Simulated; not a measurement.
# Lu7Ge2Pd2, r2SCAN: a self-consistent calculation at fixed positions

Program: an electronic-structure code (development build), plane waves with its own PAW datasets. The cell is a known structure type with other elements put in, then strained and with its atoms displaced. It was generated, and needn't be a real material.

## Input

Lengths are in Å, energies in eV and positions fractional. Keys for the starting density, mixing and convergence are left out.

```yaml
crystal:
  lattice:
    - [-1.834008, 7.111101, 4.240643]
    - [3.718049, -0.020686, 0.053825]
    - [1.753109, 7.371233, -4.692114]
  atoms:
    - { symbol: Lu, position: [0.015711, 0.994821, 0.984429] }
    - { symbol: Ge, position: [0.239934, 0.750051, 0.734774] }
    - { symbol: Lu, position: [0.906518, 0.264256, 0.377545] }
    - { symbol: Lu, position: [0.624299, 0.266638, 0.08466] }
    - { symbol: Pd, position: [0.714661, 0.937849, 0.82732] }
    - { symbol: Pd, position: [0.182355, 0.905915, 0.303073] }
    - { symbol: Lu, position: [0.311, 0.597506, 0.055657] }
    - { symbol: Lu, position: [0.954812, 0.647602, 0.67469] }
    - { symbol: Lu, position: [0.284884, 0.384143, 0.449741] }
    - { symbol: Lu, position: [0.542586, 0.422166, 0.723962] }
    - { symbol: Ge, position: [0.664916, 0.69166, 0.333669] }
kpoints:
  mp_grid: { grid: [3, 5, 3], shift: [0.5, 0.0, 0.0] }
magnetization:
  spin_polarized: false
scf:
  occupations: { method: fermi_dirac }
  lower_state_search: "off"
hamiltonian:
  pseudopotentials: { kind: paw }
  xc: r2scan
basis:
  ecutwfc: 500
```

## Result

- Free energy: -125789.0713 eV per cell, -11435.3701 eV per atom (its zero depends on the PAW datasets)
- Energy extrapolated to zero smearing: -125788.9135 eV per cell
- Valence electrons: 239
- k-points at the start of the run: 23
- Spin: not polarised

Electrons near each atom are the smooth valence density's integral over a sphere (radii in Å: Lu 1.40, Ge 1.40, Pd 1.40). The spheres may overlap, only waves up to 11 Å⁻¹ are summed, and the values aren't ionic charges.

| Atom | Electrons |
|---|---|
| Lu 1 | 22.85 |
| Ge 2 | 13.21 |
| Lu 3 | 22.91 |
| Lu 4 | 22.92 |
| Pd 5 | 17.68 |
| Pd 6 | 17.71 |
| Lu 7 | 23.06 |
| Lu 8 | 23.20 |
| Lu 9 | 23.05 |
| Lu 10 | 22.94 |
| Ge 11 | 13.06 |

Long-wave Fourier components of the smooth valence density, as its integral over the cell times exp(-iG·r), in electrons:

| h k l | d, Å | Re | Im |
|---|---|---|---|
| 0 0 1 | 7.845 | 6.38 | 3.46 |
| 1 0 0 | 7.419 | 9.49 | -5.37 |
| 1 0 1 | 7.230 | -30.4 | 4.39 |
| 1 0 -1 | 4.485 | -1.11 | 10.2 |
| 1 0 2 | 4.361 | 3.63 | -2.82 |
| 2 0 1 | 4.140 | 7.27 | 3.16 |
| 0 0 2 | 3.922 | -5.03 | 10.6 |
| 2 0 0 | 3.710 | -9.26 | -10.1 |
| 2 0 2 | 3.615 | -9.39 | -2.03 |
| 1 -1 0 | 3.608 | 13.0 | -2.57 |
| 0 1 1 | 3.591 | 2.01 | -0.57 |
| 0 1 0 | 3.469 | -22.6 | 0.79 |
| 1 -1 -1 | 3.400 | -22.6 | -3.75 |
| 1 -1 1 | 3.169 | 15.7 | 4.76 |

This state isn't known to be the ground state.
